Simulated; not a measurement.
# Cl4Nb2S4, PBE: a self-consistent calculation at fixed positions

Program: an electronic-structure code (development build), plane waves with its own PAW datasets. The cell is strained, with displaced atoms. It was generated, and needn't be a real material.

## Input

Lengths are in Å, energies in eV and positions fractional. Keys for the starting density, mixing and convergence are left out.

```yaml
crystal:
  lattice:
    - [6.38907, 0.031643, 0.122138]
    - [3.166584, -5.789056, 0.063556]
    - [2.326137, 0.014924, -6.154747]
  atoms:
    - { symbol: Cl, position: [0.412431, 0.619101, 0.213656] }
    - { symbol: Cl, position: [0.013301, 0.551023, 0.756599] }
    - { symbol: Cl, position: [0.575554, 0.433824, 0.757944] }
    - { symbol: Cl, position: [0.014718, 0.410573, 0.217261] }
    - { symbol: Nb, position: [0.130047, 0.740421, 0.006826] }
    - { symbol: Nb, position: [0.897633, 0.248409, 0.011422] }
    - { symbol: S, position: [0.850723, 0.995786, 0.32975] }
    - { symbol: S, position: [0.148792, 0.006581, 0.666904] }
    - { symbol: S, position: [0.674377, 0.988648, 0.154636] }
    - { symbol: S, position: [0.331748, 0.011843, 0.848853] }
kpoints:
  mp_grid: { grid: [4, 3, 3], shift: [0.5, 0.0, 0.5] }
magnetization:
  spin_polarized: false
scf:
  occupations: { method: fermi_dirac }
  lower_state_search: "off"
hamiltonian:
  pseudopotentials: { kind: paw }
  xc: pbe
basis:
  ecutwfc: 420
```

## Result

- Free energy: -17039.9584 eV per cell, -1703.9958 eV per atom (its zero depends on the PAW datasets)
- Energy extrapolated to zero smearing: -17039.9581 eV per cell
- Valence electrons: 78
- k-points at the start of the run: 18
- Spin: not polarised

Electrons near each atom are the smooth valence density's integral over a sphere (radii in Å: Cl 1.28, Nb 1.40, S 1.32). The spheres may overlap, only waves up to 11 Å⁻¹ are summed, and the values aren't ionic charges.

| Atom | Electrons |
|---|---|
| Cl 1 | 6.26 |
| Cl 2 | 6.21 |
| Cl 3 | 6.18 |
| Cl 4 | 6.30 |
| Nb 5 | 11.33 |
| Nb 6 | 11.41 |
| S 7 | 5.74 |
| S 8 | 5.55 |
| S 9 | 5.70 |
| S 10 | 5.65 |

Long-wave Fourier components of the smooth valence density, as the integral over the cell of the density times exp(-iG·r), in electrons:

| h k l | d, Å | Re | Im |
|---|---|---|---|
| 0 0 1 | 6.198 | 25.5 | -0.98 |
| 0 1 0 | 5.805 | -1.64 | 0.26 |
| 1 0 0 | 5.363 | 17.6 | -2.60 |
| 1 1 0 | 5.325 | 14.5 | -2.37 |
| 1 0 1 | 4.835 | 16.8 | -3.03 |
| 1 1 1 | 4.803 | 14.5 | -2.15 |
| 0 1 -1 | 4.239 | -3.26 | 1.96 |
| 0 1 1 | 4.234 | -0.03 | -1.53 |
| 1 0 -1 | 3.562 | 3.03 | -0.56 |
| 1 1 -1 | 3.552 | 1.86 | -0.28 |
| 1 -1 0 | 3.268 | -11.7 | 3.51 |
| 1 2 0 | 3.242 | -12.3 | 2.81 |
| 2 1 1 | 3.155 | 5.65 | -2.63 |
| 1 -1 1 | 3.138 | 5.01 | 3.42 |

This state isn't known to be the ground state.
